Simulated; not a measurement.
# Au2CeIn, r2SCAN with spin-orbit coupling: a self-consistent calculation at fixed positions

Program: an electronic-structure code (development build), plane waves with its own PAW datasets. The cell is a known structure type with other elements put in, at an estimated volume. It was generated, and needn't be a real material.

## Input

Lengths are in Å, energies in eV and positions fractional. Keys for the starting density, mixing and convergence are left out.

```yaml
crystal:
  lattice:
    - [0.0, 3.541676, 3.541676]
    - [3.541676, 0.0, 3.541676]
    - [3.541676, 3.541676, 0.0]
  atoms:
    - { symbol: Au, position: [0.25, 0.25, 0.25] }
    - { symbol: Au, position: [0.75, 0.75, 0.75] }
    - { symbol: Ce, position: [0.0, 0.0, 0.0] }
    - { symbol: In, position: [0.5, 0.5, 0.5] }
kpoints:
  mp_grid: { grid: [5, 5, 5], shift: [0.0, 0.0, 0.0] }
magnetization:
  noncollinear: true
  spin_orbit: true
scf:
  occupations: { method: gaussian, width: 0.0813 }
hamiltonian:
  pseudopotentials: { kind: paw_fr }
  xc: r2scan
basis:
  ecutwfc: 500
```

## Result

- Free energy: -38457.1069 eV per cell, -9614.2767 eV per atom (its zero depends on the PAW datasets)
- Energy extrapolated to zero smearing: -38457.0977 eV per cell
- Valence electrons: 63
- k-points at the start of the run: 10
- Spin: spinor wavefunctions, with every site's spin moment under 0.01 μB

Electrons near each atom are the smooth valence density's integral over a sphere (radii in Å: Au 1.40, Ce 1.40, In 1.40). The spheres may overlap, only waves up to 11 Å⁻¹ are summed, and the values aren't ionic charges.

| Atom | Electrons |
|---|---|
| Au 1 | 17.91 |
| Au 2 | 17.91 |
| Ce 3 | 9.30 |
| In 4 | 11.43 |

Long-wave Fourier components of the smooth valence density, as its integral over the cell times exp(-iG·r), in electrons:

| h k l | d, Å | Re | Im |
|---|---|---|---|
| 0 0 1 | 4.090 | -2.60 | 0.00 |
| 0 1 0 | 4.090 | -2.60 | 0.00 |
| 1 0 0 | 4.090 | -2.60 | 0.00 |
| 1 1 1 | 4.090 | -2.60 | 0.00 |
| 0 1 1 | 3.542 | -12.3 | 0.00 |
| 1 0 1 | 3.542 | -12.3 | 0.00 |
| 1 1 0 | 3.542 | -12.3 | 0.00 |
| 0 1 -1 | 2.504 | 28.8 | 0.00 |
| 1 0 -1 | 2.504 | 28.8 | 0.00 |
| 1 1 2 | 2.504 | 28.8 | 0.00 |
| 1 2 1 | 2.504 | 28.8 | 0.00 |
| 1 -1 0 | 2.504 | 28.8 | 0.00 |
| 2 1 1 | 2.504 | 28.8 | 0.00 |
| 0 1 2 | 2.136 | -3.26 | 0.00 |

This state isn't known to be the ground state. An open f shell has many self-consistent states, and a run often ends in a higher one.
